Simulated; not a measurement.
# As4Bi2, r2SCAN: a self-consistent calculation at fixed positions

Program: an electronic-structure code (development build), plane waves with its own PAW datasets. The cell is a known structure type with other elements put in, then strained and with its atoms displaced. It was generated, and needn't be a real material.

## Input

Lengths are in Å, energies in eV and positions fractional. Keys for the starting density, mixing and convergence are left out.

```yaml
crystal:
  lattice:
    - [4.182909, 0.004023, -0.011918]
    - [0.004023, 4.216789, -0.03922]
    - [-0.02441, -0.080328, 8.589466]
  atoms:
    - { symbol: As, position: [0.075661, 0.418481, 0.30632] }
    - { symbol: As, position: [0.475554, 0.056982, 0.651483] }
    - { symbol: As, position: [0.909106, 0.0002, 0.018743] }
    - { symbol: As, position: [0.491782, 0.470072, 0.054609] }
    - { symbol: Bi, position: [0.084673, 0.458525, 0.747342] }
    - { symbol: Bi, position: [0.477419, 0.031696, 0.267371] }
kpoints:
  mp_grid: { grid: [4, 4, 2], shift: [0.0, 0.5, 0.5] }
magnetization:
  spin_polarized: false
scf:
  occupations: { method: fermi_dirac, width: 0.0115 }
  lower_state_search: "off"
hamiltonian:
  pseudopotentials: { kind: paw }
  xc: r2scan
basis:
  ecutwfc: 500
```

## Result

- Free energy: -44275.7544 eV per cell, -7379.2924 eV per atom (its zero depends on the PAW datasets)
- Energy extrapolated to zero smearing: -44275.7533 eV per cell
- Valence electrons: 90
- k-points at the start of the run: 16
- Spin: not polarised

Electrons near each atom are the smooth valence density's integral over a sphere (radii in Å: As 1.40, Bi 1.40). The spheres may overlap, only waves up to 11 Å⁻¹ are summed, and the values aren't ionic charges.

| Atom | Electrons |
|---|---|
| As 1 | 14.12 |
| As 2 | 13.96 |
| As 3 | 13.88 |
| As 4 | 14.01 |
| Bi 5 | 12.81 |
| Bi 6 | 13.04 |

Long-wave Fourier components of the smooth valence density, as its integral over the cell times exp(-iG·r), in electrons:

| h k l | d, Å | Re | Im |
|---|---|---|---|
| 0 0 1 | 8.588 | 12.5 | -8.04 |
| 0 0 2 | 4.294 | -13.0 | -12.1 |
| 0 1 0 | 4.216 | 1.20 | -17.1 |
| 1 0 0 | 4.183 | -4.44 | -8.18 |
| 0 1 -1 | 3.813 | -0.81 | 0.81 |
| 1 0 -1 | 3.769 | 2.18 | 6.82 |
| 0 1 1 | 3.757 | -4.99 | 4.26 |
| 1 0 1 | 3.752 | 3.34 | 10.4 |
| 0 1 -2 | 3.037 | 6.85 | 15.8 |
| 1 0 -2 | 3.005 | -4.90 | -3.74 |
| 1 0 2 | 2.988 | 0.30 | 31.4 |
| 0 1 2 | 2.981 | 4.73 | -1.80 |
| 1 1 0 | 2.972 | -17.0 | 12.0 |
| 1 -1 0 | 2.967 | -8.68 | 10.5 |

This state isn't known to be the ground state.
